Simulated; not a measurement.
# CdCl2, HSE06: a self-consistent calculation at fixed positions

Program: an electronic-structure code (development build), plane waves with its own PAW datasets. The cell is strained, with displaced atoms. It was generated, and needn't be a real material.

## Input

Lengths are in Å, energies in eV and positions fractional. Keys for the starting density, mixing and convergence are left out.

```yaml
crystal:
  lattice:
    - [1.168288, -3.476615, -0.088588]
    - [0.025805, 1.851303, -3.154318]
    - [6.100141, -0.00236, -0.050506]
  atoms:
    - { symbol: Cd, position: [0.986054, 0.002505, 0.007965] }
    - { symbol: Cl, position: [0.496798, 0.76304, 0.751008] }
    - { symbol: Cl, position: [0.481278, 0.247196, 0.250829] }
kpoints:
  mp_grid: { grid: [4, 4, 2], shift: [0, 0, 0] }
magnetization:
  spin_polarized: false
scf:
  occupations: { method: fermi_dirac }
hamiltonian:
  pseudopotentials: { kind: paw }
  xc: hse06
basis:
  ecutwfc: 420
```

## Result

The hybrid ran on the mesh above. Its free energy and density were then corrected to a 6×6×3 mesh, by adding the change that a PBE run showed between the two meshes.

- Free energy: -10421.7775 eV per cell, -3473.9258 eV per atom (its zero depends on the PAW datasets)
- Valence electrons: 34
- k-points at the start of the run: 20
- Spin: not polarised

Electrons near each atom are the smooth valence density's integral over a sphere (radii in Å: Cd 1.40, Cl 1.28). The spheres may overlap, only waves up to 11 Å⁻¹ are summed, and the values aren't ionic charges.

| Atom | Electrons |
|---|---|
| Cd 1 | 18.70 |
| Cl 2 | 6.27 |
| Cl 3 | 6.29 |

Long-wave Fourier components of the smooth valence density, as its integral over the cell times exp(-iG·r), in electrons:

| h k l | d, Å | Re | Im |
|---|---|---|---|
| 0 0 1 | 5.677 | 17.5 | -0.86 |
| 1 0 1 | 3.211 | 13.6 | 0.50 |
| 0 1 0 | 3.195 | 14.3 | -0.23 |
| 1 -1 0 | 3.071 | 13.5 | 1.40 |
| 0 1 1 | 3.042 | 6.36 | -0.62 |
| 1 0 0 | 3.038 | 6.34 | 0.69 |
| 1 -1 1 | 2.942 | 6.44 | 0.05 |
| 0 0 2 | 2.838 | 6.47 | -1.23 |
| 1 0 2 | 2.603 | 17.7 | 0.16 |
| 0 1 -1 | 2.583 | 17.5 | 0.28 |
| 1 -1 -1 | 2.511 | 16.8 | 2.36 |
| 0 1 2 | 2.355 | 10.7 | -1.27 |
| 1 0 -1 | 2.345 | 11.1 | 1.53 |
| 1 -1 2 | 2.312 | 10.8 | 0.03 |

This state isn't known to be the ground state.
